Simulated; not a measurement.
# N2Sm4S3, r2SCAN: a self-consistent calculation at fixed positions

Program: an electronic-structure code (development build), plane waves with its own PAW datasets. The cell is strained, with displaced atoms. It was generated, and needn't be a real material.

## Input

Lengths are in Å, energies in eV and positions fractional. Keys for the starting density, mixing and convergence are left out.

```yaml
crystal:
  lattice:
    - [-0.019864, 4.010006, 0.022009]
    - [6.793431, -2.038435, -0.054009]
    - [0.206776, 1.960333, -7.80097]
  atoms:
    - { symbol: "N", position: [0.283078, 0.971712, 0.393926] }
    - { symbol: "N", position: [0.744915, 0.034348, 0.67005] }
    - { symbol: Sm, position: [0.338181, 0.764034, 0.14941] }
    - { symbol: Sm, position: [0.704862, 0.238428, 0.874433] }
    - { symbol: S, position: [0.372625, 0.550017, 0.782674] }
    - { symbol: S, position: [0.627383, 0.433189, 0.213915] }
    - { symbol: S, position: [0.005509, 0.039333, 0.015564] }
    - { symbol: Sm, position: [0.098931, 0.79701, 0.642877] }
    - { symbol: Sm, position: [0.850584, 0.126573, 0.35846] }
kpoints:
  mp_grid: { grid: [5, 3, 3], shift: [0.5, 0.0, 0.0] }
magnetization:
  spin_polarized: false
scf:
  occupations: { method: fermi_dirac }
hamiltonian:
  pseudopotentials: { kind: paw }
  xc: r2scan
basis:
  ecutwfc: 500
```

## Result

- Free energy: -36515.4544 eV per cell, -4057.2727 eV per atom (its zero depends on the PAW datasets)
- Energy extrapolated to zero smearing: -36515.1066 eV per cell
- Valence electrons: 92
- k-points at the start of the run: 23
- Spin: not polarised

Electrons near each atom are the smooth valence density's integral over a sphere (radii in Å: N 1.02, Sm 1.40, S 1.32). The spheres may overlap, only waves up to 11 Å⁻¹ are summed, and the values aren't ionic charges.

| Atom | Electrons |
|---|---|
| N 1 | 4.89 |
| N 2 | 4.72 |
| Sm 3 | 13.62 |
| Sm 4 | 13.81 |
| S 5 | 5.38 |
| S 6 | 5.29 |
| S 7 | 5.55 |
| Sm 8 | 13.68 |
| Sm 9 | 13.77 |

Long-wave Fourier components of the smooth valence density, as its integral over the cell times exp(-iG·r), in electrons:

| h k l | d, Å | Re | Im |
|---|---|---|---|
| 0 0 1 | 7.810 | 2.13 | -0.53 |
| 0 1 0 | 6.779 | 20.5 | 1.26 |
| 0 1 1 | 5.208 | -9.15 | -8.39 |
| 0 1 -1 | 5.036 | -10.1 | -1.02 |
| 0 0 2 | 3.905 | -12.5 | 0.15 |
| 1 -1 0 | 3.760 | -20.5 | 3.73 |
| 1 0 0 | 3.725 | 3.61 | 3.38 |
| 1 -1 1 | 3.725 | 4.78 | 1.77 |
| 1 0 1 | 3.724 | -14.9 | 5.68 |
| 0 1 2 | 3.435 | 37.6 | 0.35 |
| 0 2 0 | 3.390 | -12.3 | -5.29 |
| 0 1 -2 | 3.335 | -26.5 | -7.05 |
| 0 2 1 | 3.149 | -10.5 | -3.03 |
| 1 -1 -1 | 3.129 | -11.3 | 3.13 |

This state isn't known to be the ground state.
